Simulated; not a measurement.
# I6Rb2Pt, PBE: a self-consistent calculation at fixed positions

Program: an electronic-structure code (development build), plane waves with its own PAW datasets. The cell is a known structure type with other elements put in, then strained and with its atoms displaced. It was generated, and needn't be a real material.

## Input

Lengths are in Å, energies in eV and positions fractional. Keys for the starting density, mixing and convergence are left out.

```yaml
crystal:
  lattice:
    - [0.058032, 5.659363, 5.683638]
    - [5.626927, -0.045709, 5.787379]
    - [5.577307, 5.713485, 0.003911]
  atoms:
    - { symbol: I, position: [0.760101, 0.245552, 0.23692] }
    - { symbol: I, position: [0.248127, 0.79659, 0.219176] }
    - { symbol: I, position: [0.284469, 0.752121, 0.726687] }
    - { symbol: I, position: [0.791945, 0.246374, 0.756386] }
    - { symbol: I, position: [0.257158, 0.235335, 0.748806] }
    - { symbol: I, position: [0.761492, 0.743773, 0.236425] }
    - { symbol: Rb, position: [0.241755, 0.225105, 0.25988] }
    - { symbol: Rb, position: [0.764124, 0.732155, 0.745182] }
    - { symbol: Pt, position: [0.006805, 0.985373, 0.99224] }
kpoints:
  mp_grid: { grid: [3, 3, 3], shift: [0.5, 0.0, 0.5] }
magnetization:
  spin_polarized: false
scf:
  occupations: { method: fermi_dirac }
  lower_state_search: "off"
hamiltonian:
  pseudopotentials: { kind: paw }
  xc: pbe
basis:
  ecutwfc: 420
```

## Result

- Free energy: -64141.7496 eV per cell, -7126.8611 eV per atom (its zero depends on the PAW datasets)
- Energy extrapolated to zero smearing: -64141.7225 eV per cell
- Valence electrons: 138
- k-points at the start of the run: 14
- Spin: not polarised

Electrons near each atom are the smooth valence density's integral over a sphere (radii in Å: I 1.40, Rb 1.40, Pt 1.40). The spheres may overlap, only waves up to 11 Å⁻¹ are summed, and the values aren't ionic charges.

| Atom | Electrons |
|---|---|
| I 1 | 15.05 |
| I 2 | 15.10 |
| I 3 | 15.06 |
| I 4 | 15.13 |
| I 5 | 15.04 |
| I 6 | 15.06 |
| Rb 7 | 7.44 |
| Rb 8 | 7.44 |
| Pt 9 | 16.85 |

Long-wave Fourier components of the smooth valence density, as the integral over the cell of the density times exp(-iG·r), in electrons:

| h k l | d, Å | Re | Im |
|---|---|---|---|
| 0 1 0 | 6.624 | 22.4 | 0.92 |
| 1 1 1 | 6.555 | 20.1 | 0.90 |
| 0 0 1 | 6.546 | 19.0 | 1.00 |
| 1 0 0 | 6.465 | 19.2 | -0.95 |
| 1 1 0 | 5.732 | 29.2 | -12.3 |
| 1 0 1 | 5.709 | 31.3 | 0.85 |
| 0 1 1 | 5.572 | 30.1 | -1.42 |
| 0 1 -1 | 4.081 | 0.56 | 4.24 |
| 1 2 1 | 4.034 | -2.20 | -5.31 |
| 2 1 1 | 4.010 | 0.47 | 5.33 |
| 1 1 2 | 3.991 | -0.19 | 5.56 |
| 1 -1 0 | 3.984 | 0.23 | -3.09 |
| 1 0 -1 | 3.958 | -0.22 | 2.63 |
| 1 2 0 | 3.481 | 15.8 | -0.60 |

This state isn't known to be the ground state.
